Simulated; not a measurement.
# Mn4Rh4, a composed functional: a self-consistent calculation at fixed positions

Program: an electronic-structure code (development build), plane waves with its own PAW datasets. The cell is disordered. It was generated, and needn't be a real material.

## Input

Lengths are in Å, energies in eV and positions fractional. Keys for the starting density, mixing and convergence are left out.

```yaml
crystal:
  lattice:
    - [5.634, 0.296916, -0.820084]
    - [0.038492, 3.841191, 0.239751]
    - [0.669596, 0.948456, 5.378577]
  atoms:
    - { symbol: Mn, position: [0.645251, 0.105207, 0.509222] }
    - { symbol: Mn, position: [0.075825, 0.431737, 0.717205] }
    - { symbol: Rh, position: [0.450253, 0.620775, 0.214831] }
    - { symbol: Rh, position: [0.865792, 0.676838, 0.335146] }
    - { symbol: Rh, position: [0.109895, 0.264692, 0.152435] }
    - { symbol: Rh, position: [0.878367, 0.895448, 0.890432] }
    - { symbol: Mn, position: [0.561129, 0.442402, 0.826334] }
    - { symbol: Mn, position: [0.247715, 0.964045, 0.557855] }
kpoints:
  mp_grid: { grid: [3, 5, 4], shift: [0.0, 0.0, 0.5] }
magnetization:
  spin_polarized: false
scf:
  occupations: { method: fermi_dirac }
  lower_state_search: "off"
hamiltonian:
  pseudopotentials: { kind: paw }
  xc: { exchange: r2scan, correlation: pbesol }
basis:
  ecutwfc: 500
```

## Result

- Free energy: -41315.9982 eV per cell, -5164.4998 eV per atom (its zero depends on the PAW datasets)
- Energy extrapolated to zero smearing: -41315.7734 eV per cell
- Valence electrons: 128
- k-points at the start of the run: 30
- Spin: not polarised

Electrons near each atom are the smooth valence density's integral over a sphere (radii in Å: Mn 1.40, Rh 1.40). The spheres may overlap, only waves up to 11 Å⁻¹ are summed, and the values aren't ionic charges.

| Atom | Electrons |
|---|---|
| Mn 1 | 14.82 |
| Mn 2 | 15.10 |
| Rh 3 | 16.30 |
| Rh 4 | 16.66 |
| Rh 5 | 16.54 |
| Rh 6 | 16.59 |
| Mn 7 | 14.35 |
| Mn 8 | 14.77 |

Long-wave Fourier components of the smooth valence density, as its integral over the cell times exp(-iG·r), in electrons:

| h k l | d, Å | Re | Im |
|---|---|---|---|
| 1 0 0 | 5.691 | 9.33 | 3.37 |
| 0 0 1 | 5.348 | -6.75 | 0.71 |
| 1 0 -1 | 3.946 | 8.56 | -1.28 |
| 1 0 1 | 3.851 | 2.84 | 3.87 |
| 0 1 0 | 3.736 | -6.81 | 1.42 |
| 0 1 1 | 3.469 | -3.99 | 3.78 |
| 1 1 0 | 3.208 | -4.41 | 1.87 |
| 1 -1 0 | 3.044 | 15.0 | 3.10 |
| 1 1 1 | 3.013 | -3.49 | 6.76 |
| 1 -1 -1 | 2.914 | 18.5 | 22.1 |
| 2 0 0 | 2.846 | 9.97 | -8.88 |
| 0 1 -1 | 2.772 | -21.9 | -4.47 |
| 0 0 2 | 2.674 | -12.4 | 1.13 |
| 1 1 -1 | 2.548 | 18.2 | -5.52 |

This state isn't known to be the ground state.
